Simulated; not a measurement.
# SC3N2H8, PBE: a self-consistent calculation at fixed positions

Program: an electronic-structure code (development build), plane waves with its own PAW datasets. The system is an isolated atom, molecule or cluster in a periodic box.

## Input

Lengths are in Å, energies in eV and positions fractional. Keys for the starting density, mixing and convergence are left out.

```yaml
crystal:
  lattice:
    - [15.058778, 0.0, 0.0]
    - [0.0, 15.495516, 0.0]
    - [0.0, 0.0, 15.401314]
  atoms:
    - { symbol: S, position: [0.394019087, 0.482619652, 0.591364454] }
    - { symbol: C, position: [0.455570284, 0.574725963, 0.551297336] }
    - { symbol: "N", position: [0.538392721, 0.544565184, 0.50941841] }
    - { symbol: C, position: [0.51558287, 0.522240298, 0.416853369] }
    - { symbol: "N", position: [0.479811591, 0.408611038, 0.569041463] }
    - { symbol: C, position: [0.558746008, 0.462201002, 0.553139386] }
    - { symbol: H, position: [0.415413123, 0.611851399, 0.5071919] }
    - { symbol: H, position: [0.472833636, 0.617086282, 0.604829995] }
    - { symbol: H, position: [0.573274223, 0.491596426, 0.390745958] }
    - { symbol: H, position: [0.459858641, 0.481324435, 0.416534557] }
    - { symbol: H, position: [0.500564982, 0.580690934, 0.385255822] }
    - { symbol: H, position: [0.464890287, 0.382913718, 0.510461337] }
    - { symbol: H, position: [0.605980913, 0.42604268, 0.513731539] }
    - { symbol: H, position: [0.590743891, 0.476032352, 0.614744178] }
kpoints:
  mp_grid: { grid: [1, 1, 1], shift: [0.0, 0.0, 0.0] }
magnetization:
  spin_polarized: false
scf:
  occupations: { method: fermi_dirac }
  lower_state_search: "off"
hamiltonian:
  pseudopotentials: { kind: paw }
  xc: pbe
basis:
  ecutwfc: 420
```

## Result

- Free energy: -2549.9498 eV per cell, -182.1393 eV per atom (its zero depends on the PAW datasets)
- Energy extrapolated to zero smearing: -2549.9498 eV per cell
- Valence electrons: 36
- k-points at the start of the run: 1
- Spin: not polarised

Electrons near each atom are the smooth valence density's integral over a sphere (radii in Å: S 1.32, C 1.06, N 1.02, H 0.66). The spheres may overlap, only waves up to 11 Å⁻¹ are summed, and the values aren't ionic charges.

| Atom | Electrons |
|---|---|
| S 1 | 5.76 |
| C 2 | 4.63 |
| N 3 | 5.41 |
| C 4 | 4.76 |
| N 5 | 5.35 |
| C 6 | 4.81 |
| H 7 | 0.90 |
| H 8 | 0.89 |
| H 9 | 0.91 |
| H 10 | 0.94 |
| H 11 | 0.93 |
| H 12 | 0.99 |
| H 13 | 0.89 |
| H 14 | 0.90 |

Long-wave Fourier components of the smooth valence density, as its integral over the cell times exp(-iG·r), in electrons:

| h k l | d, Å | Re | Im |
|---|---|---|---|
| 0 1 0 | 15.495 | -32.7 | -0.22 |
| 0 0 1 | 15.401 | -31.8 | 5.90 |
| 1 0 0 | 15.059 | -32.7 | -1.91 |
| 0 1 1 | 10.924 | 30.3 | -4.97 |
| 0 1 -1 | 10.924 | 27.4 | 5.24 |
| 1 1 0 | 10.799 | 29.8 | 1.62 |
| 1 -1 0 | 10.799 | 29.3 | 1.49 |
| 1 0 1 | 10.767 | 31.0 | -3.47 |
| 1 0 -1 | 10.767 | 26.9 | 6.28 |
| 1 1 1 | 8.842 | -29.7 | 3.08 |
| 1 1 -1 | 8.842 | -23.2 | -5.30 |
| 1 -1 1 | 8.842 | -26.5 | 3.00 |
| 1 -1 -1 | 8.842 | -25.3 | -5.18 |
| 0 2 0 | 7.748 | 24.2 | 0.25 |

This state isn't known to be the ground state.
